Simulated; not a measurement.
# Ga2Ba2Ge2, a composed functional: a self-consistent calculation at fixed positions

Program: an electronic-structure code (development build), plane waves with its own PAW datasets. The cell is a known structure type with other elements put in, at an estimated volume. It was generated, and needn't be a real material.

## Input

Lengths are in Å, energies in eV and positions fractional. Keys for the starting density, mixing and convergence are left out.

```yaml
crystal:
  lattice:
    - [4.531878, 0.0, 0.0]
    - [0.0, 4.531878, 0.0]
    - [0.0, 0.0, 7.976105]
  atoms:
    - { symbol: Ga, position: [0.0, 0.0, 0.0] }
    - { symbol: Ga, position: [0.5, 0.5, 0.0] }
    - { symbol: Ba, position: [0.5, 0.0, 0.668] }
    - { symbol: Ba, position: [0.0, 0.5, 0.332] }
    - { symbol: Ge, position: [0.5, 0.0, 0.1905] }
    - { symbol: Ge, position: [0.0, 0.5, 0.8095] }
kpoints:
  mp_grid: { grid: [3, 3, 1], shift: [0, 0, 0] }
magnetization:
  spin_polarized: false
scf:
  occupations: { method: fermi_dirac, width: 0.0297 }
hamiltonian:
  pseudopotentials: { kind: paw }
  xc: { preset: r2scan0, exx: 0.128 }
basis:
  ecutwfc: 500
```

## Result

The hybrid ran on the mesh above. Its free energy and density were then corrected to a 4×4×3 mesh, by adding the change that an r2SCAN run showed between the two meshes.

- Free energy: -28115.9204 eV per cell, -4685.9867 eV per atom (its zero depends on the PAW datasets)
- Valence electrons: 74
- k-points at the start of the run: 3
- Spin: not polarised

Electrons near each atom are the smooth valence density's integral over a sphere (radii in Å: Ga 1.40, Ba 1.40, Ge 1.40). The spheres may overlap, only waves up to 11 Å⁻¹ are summed, and the values aren't ionic charges.

| Atom | Electrons |
|---|---|
| Ga 1 | 11.93 |
| Ga 2 | 11.93 |
| Ba 3 | 7.33 |
| Ba 4 | 7.33 |
| Ge 5 | 12.89 |
| Ge 6 | 12.89 |

Long-wave Fourier components of the smooth valence density, as the integral over the cell of the density times exp(-iG·r), in electrons:

| h k l | d, Å | Re | Im |
|---|---|---|---|
| 0 0 1 | 7.976 | 25.9 | 0.00 |
| 0 0 2 | 3.988 | -1.19 | 0.00 |
| 0 1 1 | 3.940 | 0.00 | -11.9 |
| 0 1 -1 | 3.940 | 0.00 | 11.9 |
| 1 0 1 | 3.940 | 0.00 | 11.9 |
| 1 0 -1 | 3.940 | 0.00 | -11.9 |
| 1 1 0 | 3.204 | -8.93 | 0.00 |
| 1 -1 0 | 3.204 | -8.93 | 0.00 |
| 0 1 2 | 2.994 | 0.00 | -18.9 |
| 0 1 -2 | 2.994 | 0.00 | 18.9 |
| 1 0 2 | 2.994 | 0.00 | 18.9 |
| 1 0 -2 | 2.994 | 0.00 | -18.9 |
| 1 1 1 | 2.974 | 14.4 | 0.00 |
| 1 1 -1 | 2.974 | 14.4 | 0.00 |

This state isn't known to be the ground state.
